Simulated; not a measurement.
# BrBi2O4Yb, r2SCAN: a self-consistent calculation at fixed positions

Program: an electronic-structure code (development build), plane waves with its own PAW datasets. The cell matches entry 1526529 of the Crystallography Open Database, at 1.026 times its volume per atom.

## Input

Lengths are in Å, energies in eV and positions fractional. Keys for the starting density, mixing and convergence are left out.

```yaml
crystal:
  lattice:
    - [3.881665, 0.0, 0.0]
    - [0.0, 3.881665, 0.0]
    - [0.0, 0.0, 9.207723]
  atoms:
    - { symbol: Br, position: [0.0, 0.0, 0.5] }
    - { symbol: Bi, position: [0.5, 0.5, 0.7293] }
    - { symbol: Bi, position: [0.5, 0.5, 0.2707] }
    - { symbol: O, position: [0.5, 0.0, 0.851] }
    - { symbol: O, position: [0.0, 0.5, 0.851] }
    - { symbol: O, position: [0.5, 0.0, 0.149] }
    - { symbol: O, position: [0.0, 0.5, 0.149] }
    - { symbol: Yb, position: [0.0, 0.0, 0.0] }
kpoints:
  mp_grid: { grid: [5, 5, 2], shift: [0.0, 0.0, 0.0] }
magnetization:
  spin_polarized: false
scf:
  occupations: { method: fermi_dirac }
  lower_state_search: standard
hamiltonian:
  pseudopotentials: { kind: paw }
  xc: r2scan
basis:
  ecutwfc: 500
```

## Result

- Free energy: -43700.5297 eV per cell, -5462.5662 eV per atom (its zero depends on the PAW datasets)
- Energy extrapolated to zero smearing: -43700.4172 eV per cell
- Valence electrons: 85
- k-points at the start of the run: 12
- Spin: not polarised

Electrons near each atom are the smooth valence density's integral over a sphere (radii in Å: Br 1.40, Bi 1.40, O 0.95, Yb 1.40). The spheres may overlap, only waves up to 11 Å⁻¹ are summed, and the values aren't ionic charges.

| Atom | Electrons |
|---|---|
| Br 1 | 6.11 |
| Bi 2 | 12.70 |
| Bi 3 | 12.70 |
| O 4 | 5.71 |
| O 5 | 5.71 |
| O 6 | 5.71 |
| O 7 | 5.71 |
| Yb 8 | 21.97 |

Long-wave Fourier components of the smooth valence density, as its integral over the cell times exp(-iG·r), in electrons:

| h k l | d, Å | Re | Im |
|---|---|---|---|
| 0 0 1 | 9.208 | 26.6 | 0.00 |
| 0 0 2 | 4.604 | -2.77 | 0.00 |
| 0 1 0 | 3.882 | 3.32 | 0.00 |
| 1 0 0 | 3.882 | 3.32 | 0.00 |
| 0 1 1 | 3.577 | 16.6 | 0.00 |
| 0 1 -1 | 3.577 | 16.6 | 0.00 |
| 1 0 1 | 3.577 | 16.6 | 0.00 |
| 1 0 -1 | 3.577 | 16.6 | 0.00 |
| 0 0 3 | 3.069 | 2.31 | 0.00 |
| 0 1 2 | 2.968 | 34.0 | 0.00 |
| 0 1 -2 | 2.968 | 34.0 | 0.00 |
| 1 0 2 | 2.968 | 34.0 | 0.00 |
| 1 0 -2 | 2.968 | 34.0 | 0.00 |
| 1 1 0 | 2.745 | 15.0 | 0.00 |

This state isn't known to be the ground state.
